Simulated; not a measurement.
# Tl9La4, a composed functional: a self-consistent calculation at fixed positions

Program: an electronic-structure code (development build), plane waves with its own PAW datasets. The system is an isolated atom, molecule or cluster in a periodic box.

## Input

Lengths are in Å, energies in eV and positions fractional. Keys for the starting density, mixing and convergence are left out.

```yaml
crystal:
  lattice:
    - [11.954164, 0.0, 0.0]
    - [0.0, 11.954164, 0.0]
    - [0.0, 0.0, 11.954164]
  atoms:
    - { symbol: Tl, position: [0.309539623, 0.5, 0.309539623] }
    - { symbol: Tl, position: [0.5, 0.309539623, 0.309539623] }
    - { symbol: Tl, position: [0.309539623, 0.5, 0.690460377] }
    - { symbol: Tl, position: [0.5, 0.309539623, 0.690460377] }
    - { symbol: Tl, position: [0.5, 0.5, 0.5] }
    - { symbol: La, position: [0.309539623, 0.309539623, 0.5] }
    - { symbol: Tl, position: [0.5, 0.690460377, 0.309539623] }
    - { symbol: Tl, position: [0.5, 0.690460377, 0.690460377] }
    - { symbol: La, position: [0.309539623, 0.690460377, 0.5] }
    - { symbol: Tl, position: [0.690460377, 0.5, 0.309539623] }
    - { symbol: Tl, position: [0.690460377, 0.5, 0.690460377] }
    - { symbol: La, position: [0.690460377, 0.309539623, 0.5] }
    - { symbol: La, position: [0.690460377, 0.690460377, 0.5] }
kpoints:
  mp_grid: { grid: [1, 1, 1], shift: [0.0, 0.0, 0.0] }
magnetization:
  spin_polarized: false
scf:
  occupations: { method: methfessel_paxton, width: 0.0848 }
  lower_state_search: "off"
hamiltonian:
  pseudopotentials: { kind: paw }
  xc: { exchange: b88, correlation: lyp }
total_charge: 1
basis:
  ecutwfc: 420
```

## Result

- Free energy: -128318.8787 eV per cell, -9870.6830 eV per atom (its zero depends on the PAW datasets)
- Energy extrapolated to zero smearing: -128318.8865 eV per cell
- Valence electrons: 160
- k-points at the start of the run: 1
- Spin: not polarised

Electrons near each atom are the smooth valence density's integral over a sphere (radii in Å: Tl 1.40, La 1.40). The spheres may overlap, only waves up to 11 Å⁻¹ are summed, and the values aren't ionic charges.

| Atom | Electrons |
|---|---|
| Tl 1 | 11.31 |
| Tl 2 | 11.31 |
| Tl 3 | 11.31 |
| Tl 4 | 11.31 |
| Tl 5 | 11.54 |
| La 6 | 8.24 |
| Tl 7 | 11.31 |
| Tl 8 | 11.31 |
| La 9 | 8.24 |
| Tl 10 | 11.31 |
| Tl 11 | 11.31 |
| La 12 | 8.24 |
| La 13 | 8.24 |

Long-wave Fourier components of the smooth valence density, as its integral over the cell times exp(-iG·r), in electrons:

| h k l | d, Å | Re | Im |
|---|---|---|---|
| 0 0 1 | 11.954 | -88.6 | 0.00 |
| 0 1 0 | 11.954 | -95.4 | 0.00 |
| 1 0 0 | 11.954 | -95.4 | 0.00 |
| 0 1 1 | 8.453 | 49.8 | 0.00 |
| 0 1 -1 | 8.453 | 49.8 | 0.00 |
| 1 0 1 | 8.453 | 49.8 | 0.00 |
| 1 0 -1 | 8.453 | 49.8 | 0.00 |
| 1 1 0 | 8.453 | 51.5 | 0.00 |
| 1 -1 0 | 8.453 | 51.5 | 0.00 |
| 1 1 1 | 6.902 | -28.2 | 0.00 |
| 1 1 -1 | 6.902 | -28.2 | 0.00 |
| 1 -1 1 | 6.902 | -28.2 | 0.00 |
| 1 -1 -1 | 6.902 | -28.2 | 0.00 |
| 0 0 2 | 5.977 | -20.8 | 0.00 |

This state isn't known to be the ground state.
